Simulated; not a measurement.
# Ba2Ag2Bi2, PBE: a self-consistent calculation at fixed positions

Program: an electronic-structure code (development build), plane waves with its own PAW datasets. The cell is a known structure type with other elements put in, then strained and with its atoms displaced. It was generated, and needn't be a real material.

## Input

Lengths are in Å, energies in eV and positions fractional. Keys for the starting density, mixing and convergence are left out.

```yaml
crystal:
  lattice:
    - [4.954082, -0.01358, -0.008365]
    - [-2.488802, 4.320499, -0.036336]
    - [-0.014548, -0.081368, 8.687461]
  atoms:
    - { symbol: Ba, position: [0.98971, 0.006095, 0.987492] }
    - { symbol: Ba, position: [0.014528, 0.040443, 0.495414] }
    - { symbol: Ag, position: [0.314577, 0.654585, 0.280291] }
    - { symbol: Ag, position: [0.666378, 0.298004, 0.756755] }
    - { symbol: Bi, position: [0.369214, 0.700355, 0.758781] }
    - { symbol: Bi, position: [0.578477, 0.266979, 0.230141] }
kpoints:
  mp_grid: { grid: [4, 4, 2], shift: [0.5, 0.5, 0.5] }
magnetization:
  spin_polarized: false
scf:
  occupations: { method: fermi_dirac }
  lower_state_search: "off"
hamiltonian:
  pseudopotentials: { kind: paw }
  xc: pbe
basis:
  ecutwfc: 420
```

## Result

- Free energy: -51876.3750 eV per cell, -8646.0625 eV per atom (its zero depends on the PAW datasets)
- Energy extrapolated to zero smearing: -51876.3711 eV per cell
- Valence electrons: 88
- k-points at the start of the run: 16
- Spin: not polarised

Electrons near each atom are the smooth valence density's integral over a sphere (radii in Å: Ba 1.40, Ag 1.40, Bi 1.40). The spheres may overlap, only waves up to 11 Å⁻¹ are summed, and the values aren't ionic charges.

| Atom | Electrons |
|---|---|
| Ba 1 | 7.41 |
| Ba 2 | 7.38 |
| Ag 3 | 18.08 |
| Ag 4 | 18.12 |
| Bi 5 | 13.04 |
| Bi 6 | 13.01 |

Long-wave Fourier components of the smooth valence density, as the integral over the cell of the density times exp(-iG·r), in electrons:

| h k l | d, Å | Re | Im |
|---|---|---|---|
| 0 0 1 | 8.686 | -0.18 | 0.80 |
| 0 0 2 | 4.343 | -39.7 | 6.81 |
| 0 1 0 | 4.313 | -6.71 | -4.10 |
| 1 -1 0 | 4.306 | -16.9 | 2.59 |
| 1 0 0 | 4.286 | -19.5 | -3.78 |
| 0 1 -1 | 3.892 | -5.19 | -4.60 |
| 1 -1 1 | 3.868 | 5.34 | -6.89 |
| 1 0 -1 | 3.862 | 13.3 | 3.54 |
| 1 -1 -1 | 3.848 | -4.66 | -0.69 |
| 0 1 1 | 3.834 | 7.71 | -0.54 |
| 1 0 1 | 3.825 | -14.6 | 4.53 |
| 0 1 -2 | 3.090 | 26.6 | 3.82 |
| 1 0 -2 | 3.070 | 25.5 | 2.51 |
| 1 -1 2 | 3.068 | 23.0 | -1.70 |

This state isn't known to be the ground state.
